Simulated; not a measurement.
# O4AsB, a composed functional: a self-consistent calculation at fixed positions

Program: an electronic-structure code (development build), plane waves with its own PAW datasets. The cell matches entry 1534965 of the Crystallography Open Database, at 1.016 times its volume per atom.

## Input

Lengths are in Å, energies in eV and positions fractional. Keys for the starting density, mixing and convergence are left out.

```yaml
crystal:
  lattice:
    - [0.0, 4.489037, 0.0]
    - [4.489037, 0.0, 0.0]
    - [2.244518, 2.244518, -3.424698]
  atoms:
    - { symbol: O, position: [0.40589, 0.29022, 0.73524] }
    - { symbol: O, position: [0.70978, 0.14113, 0.26476] }
    - { symbol: O, position: [0.85887, 0.97454, 0.73524] }
    - { symbol: O, position: [0.02546, 0.59411, 0.26476] }
    - { symbol: As, position: [0.0, 0.0, 0.0] }
    - { symbol: B, position: [0.75, 0.25, 0.5] }
kpoints:
  mp_grid: { grid: [5, 5, 5], shift: [0.0, 0.0, 0.0] }
magnetization:
  spin_polarized: false
scf:
  occupations: { method: fermi_dirac }
  lower_state_search: "off"
hamiltonian:
  pseudopotentials: { kind: paw }
  xc:
    exchange: { pbe: { weight: 1.0, kappa: 1.287, mu: 0.2147 } }
    correlation: pbe
basis:
  ecutwfc: 420
```

## Result

- Free energy: -7288.1505 eV per cell, -1214.6918 eV per atom (its zero depends on the PAW datasets)
- Energy extrapolated to zero smearing: -7288.1505 eV per cell
- Valence electrons: 42
- k-points at the start of the run: 21
- Spin: not polarised

Electrons near each atom are the smooth valence density's integral over a sphere (radii in Å: O 0.95, As 1.40, B 1.15). The spheres may overlap, only waves up to 11 Å⁻¹ are summed, and the values aren't ionic charges.

| Atom | Electrons |
|---|---|
| O 1 | 5.93 |
| O 2 | 5.93 |
| O 3 | 5.93 |
| O 4 | 5.93 |
| As 5 | 16.83 |
| B 6 | 4.90 |

Long-wave Fourier components of the smooth valence density, as its integral over the cell times exp(-iG·r), in electrons:

| h k l | d, Å | Re | Im |
|---|---|---|---|
| 0 1 0 | 3.755 | 13.6 | -6.63 |
| 1 0 0 | 3.755 | 13.6 | 6.63 |
| 0 1 1 | 3.755 | 13.6 | 6.63 |
| 1 0 1 | 3.755 | 13.6 | -6.63 |
| 0 0 1 | 3.425 | 7.40 | 0.00 |
| 1 1 1 | 3.174 | 7.38 | 0.00 |
| 1 -1 0 | 3.174 | 7.38 | 0.00 |
| 1 1 0 | 2.328 | 8.99 | 12.1 |
| 1 1 2 | 2.328 | 8.99 | -12.1 |
| 1 -1 1 | 2.328 | 8.99 | 12.1 |
| 1 -1 -1 | 2.328 | 8.99 | -12.1 |
| 0 2 1 | 2.244 | -0.91 | 0.00 |
| 2 0 1 | 2.244 | -0.91 | 0.00 |
| 0 1 -1 | 2.035 | 5.27 | -2.21 |

This state isn't known to be the ground state.
